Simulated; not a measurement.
# RhLiO2C, r2SCAN50: a self-consistent calculation at fixed positions

Program: an electronic-structure code (development build), plane waves with its own PAW datasets. The cell is a crystal's, with a point defect. It was generated, and needn't be a real material.

## Input

Lengths are in Å, energies in eV and positions fractional. Keys for the starting density, mixing and convergence are left out.

```yaml
crystal:
  lattice:
    - [3.285827, 0.048597, -0.051959]
    - [-1.600827, 2.729872, -0.04076]
    - [-1.710894, 0.772124, 5.149857]
  atoms:
    - { symbol: Rh, position: [0.988792, 0.954632, 0.017664], spin: 1.0 }
    - { symbol: Li, position: [0.515755, 0.502425, 0.491912] }
    - { symbol: O, position: [0.188384, 0.752469, 0.73244] }
    - { symbol: O, position: [0.814323, 0.266265, 0.279843] }
    - { symbol: C, position: [0.82885, 0.097207, 0.620686] }
kpoints:
  mp_grid: { grid: [6, 7, 4], shift: [0, 0, 0] }
magnetization:
  spin_polarized: true
scf:
  occupations: { method: fermi_dirac }
hamiltonian:
  pseudopotentials: { kind: paw }
  xc: r2scan50
basis:
  ecutwfc: 500
```

## Result

- Free energy: -7995.6042 eV per cell, -1599.1208 eV per atom (its zero depends on the PAW datasets)
- Energy extrapolated to zero smearing: -7995.6042 eV per cell
- Valence electrons: 36
- k-points at the start of the run: 86
- Spin: collinear
- Total spin moment of the cell: about 2.0 μB

Electrons near each atom are the smooth valence density's integral over a sphere (radii in Å: Rh 1.40, Li 1.40, O 0.95, C 1.06). The spheres may overlap, only waves up to 11 Å⁻¹ are summed, and the values aren't ionic charges. The spin moments are the program's own, from other spheres that don't overlap.

| Atom | Electrons | Spin moment, μB |
|---|---|---|
| Rh 1 | 16.11 | 1.57 |
| Li 2 | 4.00 | -0.01 |
| O 3 | 5.63 | 0.19 |
| O 4 | 5.68 | 0.03 |
| C 5 | 3.44 | -0.08 |

Long-wave Fourier components of the smooth valence density, as its integral over the cell times exp(-iG·r), in electrons:

| h k l | d, Å | Re | Im |
|---|---|---|---|
| 0 0 1 | 5.140 | 7.85 | 0.49 |
| 1 0 0 | 2.783 | 12.3 | 2.69 |
| 1 -1 -1 | 2.741 | 7.91 | -2.11 |
| 0 1 0 | 2.731 | 8.93 | 1.76 |
| 1 0 -1 | 2.724 | 4.01 | -0.54 |
| 1 -1 0 | 2.617 | 3.14 | -0.76 |
| 0 0 2 | 2.570 | 3.28 | -2.89 |
| 0 1 1 | 2.553 | 2.72 | 4.11 |
| 0 1 -1 | 2.291 | 14.8 | 2.52 |
| 1 -1 -2 | 2.259 | 15.1 | 0.37 |
| 1 0 1 | 2.241 | 14.1 | -1.16 |
| 1 0 -2 | 2.151 | 3.92 | 2.83 |
| 1 -1 1 | 2.064 | 7.66 | -3.09 |
| 0 1 2 | 2.006 | 6.86 | -0.77 |

This state isn't known to be the ground state.
